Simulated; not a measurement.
# PrCr2O6, PBE: a self-consistent calculation at fixed positions

Program: an electronic-structure code (development build), plane waves with its own PAW datasets. The cell is a known structure type with other elements put in, at an estimated volume. It was generated, and needn't be a real material.

## Input

Lengths are in Å, energies in eV and positions fractional. Keys for the starting density, mixing and convergence are left out.

```yaml
crystal:
  lattice:
    - [5.10146228, 0.0, 0.0]
    - [-2.55073114, 4.4179988, 0.0]
    - [0.0, 0.0, 4.72524233]
  atoms:
    - { symbol: Pr, position: [0.0, 0.0, 0.0] }
    - { symbol: Cr, position: [0.3333, 0.6667, 0.5] }
    - { symbol: Cr, position: [0.6667, 0.3333, 0.5] }
    - { symbol: O, position: [0.341, 0.0, 0.2664] }
    - { symbol: O, position: [0.0, 0.341, 0.2664] }
    - { symbol: O, position: [0.659, 0.659, 0.2664] }
    - { symbol: O, position: [0.0, 0.659, 0.7336] }
    - { symbol: O, position: [0.659, 0.0, 0.7336] }
    - { symbol: O, position: [0.341, 0.341, 0.7336] }
kpoints:
  mp_grid: { grid: [4, 4, 4], shift: [0.0, 0.0, 0.5] }
magnetization:
  spin_polarized: true
scf:
  occupations: { method: fermi_dirac }
hamiltonian:
  pseudopotentials: { kind: paw }
  xc: pbe
basis:
  ecutwfc: 420
```

## Result

- Free energy: -17099.4246 eV per cell, -1899.9361 eV per atom (its zero depends on the PAW datasets)
- Energy extrapolated to zero smearing: -17099.3102 eV per cell
- Valence electrons: 77
- k-points at the start of the run: 20
- Spin: collinear
- Total spin moment of the cell: about 5.0 μB

Electrons near each atom are the smooth valence density's integral over a sphere (radii in Å: Pr 1.40, Cr 1.40, O 0.95). The spheres may overlap, only waves up to 11 Å⁻¹ are summed, and the values aren't ionic charges. The spin moments are the program's own, from other spheres that don't overlap.

| Atom | Electrons | Spin moment, μB |
|---|---|---|
| Pr 1 | 10.87 | 0.86 |
| Cr 2 | 13.83 | 1.93 |
| Cr 3 | 13.83 | 1.93 |
| O 4 | 5.66 | -0.09 |
| O 5 | 5.66 | -0.09 |
| O 6 | 5.66 | -0.09 |
| O 7 | 5.66 | -0.09 |
| O 8 | 5.66 | -0.09 |
| O 9 | 5.66 | -0.09 |

Long-wave Fourier components of the smooth valence density, as its integral over the cell times exp(-iG·r), in electrons:

| h k l | d, Å | Re | Im |
|---|---|---|---|
| 0 0 1 | 4.725 | -17.3 | 0.00 |
| 0 1 0 | 4.418 | -3.64 | 0.00 |
| 1 0 0 | 4.418 | -3.64 | 0.00 |
| 1 -1 0 | 4.418 | -3.65 | 0.00 |
| 0 1 1 | 3.227 | 15.7 | 0.00 |
| 0 1 -1 | 3.227 | 15.7 | 0.00 |
| 1 0 1 | 3.227 | 15.7 | 0.00 |
| 1 0 -1 | 3.227 | 15.7 | 0.00 |
| 1 -1 1 | 3.227 | 15.8 | 0.00 |
| 1 -1 -1 | 3.227 | 15.8 | 0.00 |
| 1 1 0 | 2.551 | 8.87 | 0.00 |
| 1 -2 0 | 2.551 | 8.87 | 0.00 |
| 2 -1 0 | 2.551 | 8.87 | 0.00 |
| 0 0 2 | 2.363 | -2.42 | 0.00 |

This state isn't known to be the ground state. An open f shell has many self-consistent states, and a run often ends in a higher one.
